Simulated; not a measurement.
# O4GeSr2, a composed functional: a self-consistent calculation at fixed positions

Program: an electronic-structure code (development build), plane waves with its own PAW datasets. The cell is a crystal's, with a point defect. It was generated, and needn't be a real material.

## Input

Lengths are in Å, energies in eV and positions fractional. Keys for the starting density, mixing and convergence are left out.

```yaml
crystal:
  lattice:
    - [0.009934, 3.812399, 0.004226]
    - [3.767223, 0.009934, 0.012336]
    - [1.868773, 1.904382, -6.091731]
  atoms:
    - { symbol: O, position: [0.002347, 0.930741, 0.998967] }
    - { symbol: O, position: [0.16153, 0.167449, 0.682292] }
    - { symbol: O, position: [0.780627, 0.797357, 0.315808] }
    - { symbol: Ge, position: [0.034606, 0.516601, 0.977275] }
    - { symbol: O, position: [0.488276, 0.003193, 0.994861] }
    - { symbol: Sr, position: [0.344089, 0.336816, 0.310275] }
    - { symbol: Sr, position: [0.637311, 0.658338, 0.661527] }
kpoints:
  mp_grid: { grid: [5, 5, 3], shift: [0.5, 0.0, 0.5] }
magnetization:
  spin_polarized: false
scf:
  occupations: { method: fermi_dirac, width: 0.0545 }
  lower_state_search: "off"
hamiltonian:
  pseudopotentials: { kind: paw }
  xc: { exchange: { b88: 0.59, pbe: 0.41 }, correlation: pbesol }
total_charge: -2
basis:
  ecutwfc: 420
```

## Result

- Free energy: -13670.7607 eV per cell, -1952.9658 eV per atom (its zero depends on the PAW datasets)
- Energy extrapolated to zero smearing: -13670.7420 eV per cell
- Valence electrons: 60
- k-points at the start of the run: 38
- Spin: not polarised

Electrons near each atom are the smooth valence density's integral over a sphere (radii in Å: O 0.95, Ge 1.40, Sr 1.40). The spheres may overlap, only waves up to 11 Å⁻¹ are summed, and the values aren't ionic charges.

| Atom | Electrons |
|---|---|
| O 1 | 5.89 |
| O 2 | 5.72 |
| O 3 | 5.76 |
| Ge 4 | 14.52 |
| O 5 | 5.62 |
| Sr 6 | 8.54 |
| Sr 7 | 8.66 |

Long-wave Fourier components of the smooth valence density, as its integral over the cell times exp(-iG·r), in electrons:

| h k l | d, Å | Re | Im |
|---|---|---|---|
| 0 0 1 | 6.100 | 12.0 | 1.37 |
| 1 0 0 | 3.641 | 6.95 | -2.47 |
| 1 0 1 | 3.636 | 12.5 | -0.78 |
| 0 1 0 | 3.606 | -3.51 | 3.37 |
| 0 1 1 | 3.593 | -0.49 | 1.78 |
| 0 0 2 | 3.050 | 6.62 | 2.02 |
| 1 0 -1 | 2.784 | 8.43 | -5.29 |
| 1 0 2 | 2.778 | 9.40 | 0.41 |
| 0 1 -1 | 2.773 | -1.12 | 2.25 |
| 0 1 2 | 2.755 | -1.07 | 0.86 |
| 1 1 1 | 2.687 | 6.14 | 6.60 |
| 1 -1 0 | 2.673 | 6.96 | -0.12 |
| 1 1 0 | 2.464 | -16.5 | 2.30 |
| 1 1 2 | 2.453 | -13.1 | 0.38 |

This state isn't known to be the ground state.
